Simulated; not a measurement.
# Sr2V2O6, r2SCAN: a self-consistent calculation at fixed positions

Program: an electronic-structure code (development build), plane waves with its own PAW datasets. The cell is strained, with displaced atoms. It was generated, and needn't be a real material.

## Input

Lengths are in Å, energies in eV and positions fractional. Keys for the starting density, mixing and convergence are left out.

```yaml
crystal:
  lattice:
    - [3.861274, 0.005287, -3.861212]
    - [0.004344, 3.8606, -0.000943]
    - [3.858916, 0.0034, 3.858854]
  atoms:
    - { symbol: Sr, position: [0.98526, 0.974339, 0.009726] }
    - { symbol: Sr, position: [0.501181, 0.023697, 0.527834] }
    - { symbol: V, position: [0.95746, 0.507325, 0.491245], spin: 2.0 }
    - { symbol: V, position: [0.504548, 0.483072, 0.018919], spin: 2.0 }
    - { symbol: O, position: [0.990243, 0.968022, 0.519421] }
    - { symbol: O, position: [0.475517, 0.04822, 0.987577] }
    - { symbol: O, position: [0.24054, 0.455147, 0.757377] }
    - { symbol: O, position: [0.745039, 0.509826, 0.266657] }
    - { symbol: O, position: [0.270234, 0.514844, 0.244939] }
    - { symbol: O, position: [0.765274, 0.526284, 0.753098] }
kpoints:
  mp_grid: { grid: [4, 5, 4], shift: [0.0, 0.0, 0.0] }
magnetization:
  spin_polarized: true
scf:
  occupations: { method: tetrahedron }
hamiltonian:
  pseudopotentials: { kind: paw }
  xc: r2scan
basis:
  ecutwfc: 500
```

## Result

- Free energy: -16368.7192 eV per cell, -1636.8719 eV per atom (its zero depends on the PAW datasets)
- Valence electrons: 82
- k-points at the start of the run: 42
- Spin: collinear
- Total spin moment of the cell: about 2.0 μB

Electrons near each atom are the smooth valence density's integral over a sphere (radii in Å: Sr 1.40, V 1.40, O 0.95). The spheres may overlap, only waves up to 11 Å⁻¹ are summed, and the values aren't ionic charges. The spin moments are the program's own, from other spheres that don't overlap.

| Atom | Electrons | Spin moment, μB |
|---|---|---|
| Sr 1 | 8.08 | 0.01 |
| Sr 2 | 8.10 | 0.00 |
| V 3 | 14.02 | 0.69 |
| V 4 | 13.89 | 0.70 |
| O 5 | 5.78 | -0.02 |
| O 6 | 5.83 | -0.02 |
| O 7 | 5.71 | 0.00 |
| O 8 | 5.90 | -0.05 |
| O 9 | 5.76 | -0.01 |
| O 10 | 5.82 | 0.00 |

Long-wave Fourier components of the smooth valence density, as its integral over the cell times exp(-iG·r), in electrons:

| h k l | d, Å | Re | Im |
|---|---|---|---|
| 1 0 0 | 5.461 | -0.36 | 3.30 |
| 0 0 1 | 5.457 | 0.00 | 0.23 |
| 0 1 0 | 3.861 | -17.5 | -0.81 |
| 1 0 1 | 3.860 | -16.6 | -2.62 |
| 1 0 -1 | 3.860 | -17.1 | -4.74 |
| 1 1 0 | 3.155 | -1.89 | 2.64 |
| 0 1 1 | 3.154 | 1.39 | 0.85 |
| 0 1 -1 | 3.150 | -1.32 | -5.25 |
| 1 -1 0 | 3.150 | 2.81 | -7.55 |
| 1 1 1 | 2.733 | 14.4 | -1.69 |
| 1 1 -1 | 2.730 | 14.9 | 7.53 |
| 2 0 0 | 2.730 | 13.8 | 7.13 |
| 1 -1 -1 | 2.729 | 14.7 | 1.59 |
| 0 0 2 | 2.729 | 14.4 | -2.08 |

This state isn't known to be the ground state.
